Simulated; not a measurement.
# Na4S4C4N4, RPBE: a self-consistent calculation at fixed positions

Program: an electronic-structure code (development build), plane waves with its own PAW datasets. The cell is strained, with displaced atoms. It was generated, and needn't be a real material.

## Input

Lengths are in Å, energies in eV and positions fractional. Keys for the starting density, mixing and convergence are left out.

```yaml
crystal:
  lattice:
    - [13.751799, -0.004048, -0.022722]
    - [-0.001237, 4.1957, 0.00301]
    - [-0.009612, 0.004165, 5.81094]
  atoms:
    - { symbol: Na, position: [0.391176, 0.238792, 0.938365] }
    - { symbol: Na, position: [0.102379, 0.767438, 0.425569] }
    - { symbol: Na, position: [0.887843, 0.271272, 0.543661] }
    - { symbol: Na, position: [0.605704, 0.725747, 0.063768] }
    - { symbol: S, position: [0.175466, 0.257782, 0.123494] }
    - { symbol: S, position: [0.315631, 0.735496, 0.621595] }
    - { symbol: S, position: [0.684055, 0.262933, 0.39882] }
    - { symbol: S, position: [0.817497, 0.726498, 0.877402] }
    - { symbol: C, position: [0.110924, 0.2534, 0.87675] }
    - { symbol: C, position: [0.390357, 0.749918, 0.387584] }
    - { symbol: C, position: [0.616742, 0.237607, 0.635046] }
    - { symbol: C, position: [0.888503, 0.769513, 0.108471] }
    - { symbol: "N", position: [0.063189, 0.260982, 0.696488] }
    - { symbol: "N", position: [0.433101, 0.762046, 0.220138] }
    - { symbol: "N", position: [0.561971, 0.250433, 0.805844] }
    - { symbol: "N", position: [0.932836, 0.770935, 0.289365] }
kpoints:
  mp_grid: { grid: [2, 4, 3], shift: [0.5, 0.0, 0.5] }
magnetization:
  spin_polarized: false
scf:
  occupations: { method: fermi_dirac, width: 0.066 }
  lower_state_search: "off"
hamiltonian:
  pseudopotentials: { kind: paw }
  xc: rpbe
basis:
  ecutwfc: 420
```

## Result

- Free energy: -12135.8625 eV per cell, -758.4914 eV per atom (its zero depends on the PAW datasets)
- Energy extrapolated to zero smearing: -12135.8625 eV per cell
- Valence electrons: 96
- k-points at the start of the run: 12
- Spin: not polarised

Electrons near each atom are the smooth valence density's integral over a sphere (radii in Å: Na 1.40, S 1.32, C 1.06, N 1.02). The spheres may overlap, only waves up to 11 Å⁻¹ are summed, and the values aren't ionic charges.

| Atom | Electrons |
|---|---|
| Na 1 | 8.18 |
| Na 2 | 8.21 |
| Na 3 | 8.19 |
| Na 4 | 8.18 |
| S 5 | 5.59 |
| S 6 | 5.56 |
| S 7 | 5.63 |
| S 8 | 5.62 |
| C 9 | 4.54 |
| C 10 | 4.88 |
| C 11 | 4.53 |
| C 12 | 4.65 |
| N 13 | 5.17 |
| N 14 | 5.41 |
| N 15 | 5.15 |
| N 16 | 5.24 |

Long-wave Fourier components of the smooth valence density, as its integral over the cell times exp(-iG·r), in electrons:

| h k l | d, Å | Re | Im |
|---|---|---|---|
| 1 0 0 | 13.752 | 0.40 | 0.48 |
| 2 0 0 | 6.876 | 9.00 | 0.34 |
| 0 0 1 | 5.811 | -0.52 | -0.78 |
| 1 0 -1 | 5.359 | -14.1 | 0.94 |
| 1 0 1 | 5.346 | -14.7 | -1.82 |
| 3 0 0 | 4.584 | -0.12 | -1.22 |
| 2 0 -1 | 4.446 | 0.29 | 0.41 |
| 2 0 1 | 4.431 | 0.94 | -2.02 |
| 0 1 0 | 4.196 | -1.13 | -0.10 |
| 1 -1 0 | 4.014 | 0.18 | -1.79 |
| 1 1 0 | 4.012 | 0.49 | -1.85 |
| 3 0 -1 | 3.605 | -3.58 | 0.35 |
| 3 0 1 | 3.593 | -3.80 | 2.14 |
| 2 -1 0 | 3.583 | 5.22 | -0.21 |

This state isn't known to be the ground state.
